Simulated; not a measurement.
# Sm2P2, PBE: a self-consistent calculation at fixed positions

Program: an electronic-structure code (development build), plane waves with its own PAW datasets. The cell matches entry 9008718 of the Crystallography Open Database, at 1.028 times its volume per atom.

## Input

Lengths are in Å, energies in eV and positions fractional. Keys for the starting density, mixing and convergence are left out.

```yaml
crystal:
  lattice:
    - [2.90690623, 2.90690623, 5.81381246]
    - [5.81381246, 2.90690623, 2.90690623]
    - [2.90690623, 5.81381246, 2.90690623]
  atoms:
    - { symbol: Sm, position: [0.0, 0.0, 0.0], spin: 5.0 }
    - { symbol: Sm, position: [0.5, 0.5, 0.5], spin: -5.0 }
    - { symbol: P, position: [0.25, 0.25, 0.25], spin: 0.0 }
    - { symbol: P, position: [0.75, 0.75, 0.75], spin: 0.0 }
kpoints:
  mp_grid: { grid: [5, 5, 5], shift: [0.0, 0.0, 0.0] }
magnetization:
  spin_polarized: true
scf:
  occupations: { method: methfessel_paxton, width: 0.033 }
hamiltonian:
  pseudopotentials: { kind: paw }
  xc: pbe
basis:
  ecutwfc: 420
```

## Result

- Free energy: -18005.3811 eV per cell, -4501.3453 eV per atom (its zero depends on the PAW datasets)
- Energy extrapolated to zero smearing: -18005.3812 eV per cell
- Valence electrons: 42
- k-points at the start of the run: 19
- Spin: collinear
- Total spin moment of the cell: about 0.0 μB

Electrons near each atom are the smooth valence density's integral over a sphere (radii in Å: Sm 1.40, P 1.39). The spheres may overlap, only waves up to 11 Å⁻¹ are summed, and the values aren't ionic charges. The spin moments are the program's own, from other spheres that don't overlap.

| Atom | Electrons | Spin moment, μB |
|---|---|---|
| Sm 1 | 13.70 | 5.34 |
| Sm 2 | 13.70 | -5.34 |
| P 3 | 4.53 | 0.01 |
| P 4 | 4.53 | 0.01 |

Long-wave Fourier components of the smooth valence density, as its integral over the cell times exp(-iG·r), in electrons:

| h k l | d, Å | Re | Im |
|---|---|---|---|
| 2 2 2 | 3.357 | 14.6 | 0.00 |
| 1 1 0 | 3.357 | 14.6 | 0.00 |
| 0 1 1 | 3.357 | 14.6 | 0.00 |
| 1 0 1 | 3.357 | 14.6 | 0.00 |
| 1 2 1 | 2.907 | 20.2 | 0.00 |
| 1 1 2 | 2.907 | 20.2 | 0.00 |
| 2 1 1 | 2.907 | 20.2 | 0.00 |
| 2 3 3 | 2.055 | 11.4 | 0.00 |
| 3 2 3 | 2.055 | 11.4 | 0.00 |
| 3 3 2 | 2.055 | 11.4 | 0.00 |
| 0 1 -1 | 2.055 | 11.5 | 0.00 |
| 1 0 -1 | 2.055 | 11.5 | 0.00 |
| 1 -1 0 | 2.055 | 11.5 | 0.00 |
| 3 4 3 | 1.753 | 8.01 | 0.00 |

A later search on this cell and these settings reached a state 1.2 meV per atom lower, so the state above isn't the ground state. An open f shell has many self-consistent states, and a run often ends in a higher one.
